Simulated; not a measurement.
# Pd4Sm2Al6, r2SCAN: a self-consistent calculation at fixed positions

Program: an electronic-structure code (development build), plane waves with its own PAW datasets. The cell matches entry 1522065 of the Crystallography Open Database, at 1.011 times its volume per atom.

## Input

Lengths are in Å, energies in eV and positions fractional. Keys for the starting density, mixing and convergence are left out.

```yaml
crystal:
  lattice:
    - [5.4322814, 0.0, 0.0]
    - [-5.4322814, 9.40898314, 0.0]
    - [0.0, 0.0, 4.21459173]
  atoms:
    - { symbol: Pd, position: [0.3333, 0.33335, 0.0], spin: 1.0 }
    - { symbol: Pd, position: [0.3333, 0.83335, 0.0], spin: -1.0 }
    - { symbol: Pd, position: [0.6666, 0.16665, 0.0], spin: 1.0 }
    - { symbol: Pd, position: [0.6666, 0.66665, 0.0], spin: -1.0 }
    - { symbol: Sm, position: [0.0, 0.0, 0.0], spin: 5.0 }
    - { symbol: Sm, position: [0.0, 0.5, 0.0], spin: -5.0 }
    - { symbol: Al, position: [0.5, 0.0, 0.5], spin: 0.0 }
    - { symbol: Al, position: [0.5, 0.5, 0.5], spin: 0.0 }
    - { symbol: Al, position: [0.5, 0.25, 0.5], spin: 0.0 }
    - { symbol: Al, position: [0.5, 0.75, 0.5], spin: 0.0 }
    - { symbol: Al, position: [0.0, 0.25, 0.5], spin: 0.0 }
    - { symbol: Al, position: [0.0, 0.75, 0.5], spin: 0.0 }
kpoints:
  mp_grid: { grid: [4, 2, 4], shift: [0.0, 0.5, 0.0] }
magnetization:
  spin_polarized: true
scf:
  occupations: { method: fermi_dirac }
hamiltonian:
  pseudopotentials: { kind: paw }
  xc: r2scan
basis:
  ecutwfc: 500
```

## Result

- Free energy: -47711.7909 eV per cell, -3975.9826 eV per atom (its zero depends on the PAW datasets)
- Energy extrapolated to zero smearing: -47711.6379 eV per cell
- Valence electrons: 122
- k-points at the start of the run: 12
- Spin: collinear
- Total spin moment of the cell: about 0.0 μB

Electrons near each atom are the smooth valence density's integral over a sphere (radii in Å: Pd 1.40, Sm 1.40, Al 1.40). The spheres may overlap, only waves up to 11 Å⁻¹ are summed, and the values aren't ionic charges. The spin moments are the program's own, from other spheres that don't overlap.

| Atom | Electrons | Spin moment, μB |
|---|---|---|
| Pd 1 | 17.51 | -0.01 |
| Pd 2 | 17.51 | 0.01 |
| Pd 3 | 17.51 | 0.01 |
| Pd 4 | 17.51 | -0.01 |
| Sm 5 | 13.68 | 5.49 |
| Sm 6 | 13.68 | -5.49 |
| Al 7 | 2.28 | -0.01 |
| Al 8 | 2.28 | 0.01 |
| Al 9 | 2.28 | 0.00 |
| Al 10 | 2.28 | 0.00 |
| Al 11 | 2.27 | 0.00 |
| Al 12 | 2.27 | 0.00 |

Long-wave Fourier components of the smooth valence density, as the integral over the cell of the density times exp(-iG·r), in electrons:

| h k l | d, Å | Re | Im |
|---|---|---|---|
| 1 0 0 | 4.705 | -9.09 | -0.01 |
| 1 -2 0 | 4.705 | -9.09 | -0.01 |
| 0 2 0 | 4.705 | -9.05 | 0.00 |
| 0 0 1 | 4.215 | 72.1 | 0.00 |
| 1 0 1 | 3.139 | -4.86 | -0.01 |
| 1 0 -1 | 3.139 | -4.86 | -0.01 |
| 1 -2 1 | 3.139 | -4.86 | -0.01 |
| 1 -2 -1 | 3.139 | -4.86 | -0.01 |
| 0 2 1 | 3.139 | -4.86 | 0.00 |
| 0 2 -1 | 3.139 | -4.86 | 0.00 |
| 2 -2 0 | 2.716 | 57.8 | 0.03 |
| 1 2 0 | 2.716 | 57.8 | 0.01 |
| 1 -4 0 | 2.716 | 57.8 | 0.01 |
| 2 0 0 | 2.352 | -5.09 | -0.01 |

This state isn't known to be the ground state. An open f shell has many self-consistent states, and a run often ends in a higher one.
